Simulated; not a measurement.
# Ge2Se2Zr2, r2SCAN with spin-orbit coupling: a self-consistent calculation at fixed positions

Program: an electronic-structure code (development build), plane waves with its own PAW datasets. The cell is a known structure type with other elements put in, then strained and with its atoms displaced. It was generated, and needn't be a real material.

## Input

Lengths are in Å, energies in eV and positions fractional. Keys for the starting density, mixing and convergence are left out.

```yaml
crystal:
  lattice:
    - [3.79842, -0.05741, 0.006132]
    - [-0.05741, 3.803345, -0.014192]
    - [0.01364, -0.031567, 8.26271]
  atoms:
    - { symbol: Ge, position: [0.026853, 0.923119, 0.011007] }
    - { symbol: Ge, position: [0.482129, 0.485043, 0.994438] }
    - { symbol: Se, position: [0.952658, 0.53485, 0.602058] }
    - { symbol: Se, position: [0.570191, 0.987607, 0.369609] }
    - { symbol: Zr, position: [0.990691, 0.525371, 0.248032] }
    - { symbol: Zr, position: [0.448917, 0.955322, 0.733883] }
kpoints:
  mp_grid: { grid: [5, 5, 2], shift: [0.0, 0.5, 0.0] }
magnetization:
  noncollinear: true
  spin_orbit: true
scf:
  occupations: { method: fermi_dirac, width: 0.0602 }
hamiltonian:
  pseudopotentials: { kind: paw_fr }
  xc: r2scan
total_charge: -1
basis:
  ecutwfc: 500
```

## Result

- Free energy: -27922.1680 eV per cell, -4653.6947 eV per atom (its zero depends on the PAW datasets)
- Energy extrapolated to zero smearing: -27922.1516 eV per cell
- Valence electrons: 85
- k-points at the start of the run: 26
- Spin: spinor wavefunctions, with every site's spin moment under 0.01 μB

Electrons near each atom are the smooth valence density's integral over a sphere (radii in Å: Ge 1.40, Se 1.40, Zr 1.40). The spheres may overlap, only waves up to 11 Å⁻¹ are summed, and the values aren't ionic charges.

| Atom | Electrons |
|---|---|
| Ge 1 | 13.40 |
| Ge 2 | 13.34 |
| Se 3 | 15.31 |
| Se 4 | 15.32 |
| Zr 5 | 10.24 |
| Zr 6 | 10.06 |

Long-wave Fourier components of the smooth valence density, as its integral over the cell times exp(-iG·r), in electrons:

| h k l | d, Å | Re | Im |
|---|---|---|---|
| 0 0 1 | 8.262 | 3.06 | -2.51 |
| 0 0 2 | 4.131 | 9.51 | -2.06 |
| 0 1 0 | 3.802 | -1.17 | 11.1 |
| 1 0 0 | 3.797 | 0.97 | 3.99 |
| 0 1 -1 | 3.464 | 0.59 | 4.26 |
| 1 0 1 | 3.454 | 3.03 | -8.75 |
| 1 0 -1 | 3.446 | -5.26 | -9.22 |
| 0 1 1 | 3.444 | -2.03 | -2.30 |
| 0 1 -2 | 2.808 | -6.82 | -16.0 |
| 1 0 2 | 2.800 | 0.95 | -20.8 |
| 1 0 -2 | 2.791 | 4.94 | 19.4 |
| 0 1 2 | 2.787 | -2.01 | 19.2 |
| 0 0 3 | 2.754 | 30.8 | 2.46 |
| 1 -1 0 | 2.728 | -11.7 | -6.78 |

This state isn't known to be the ground state.
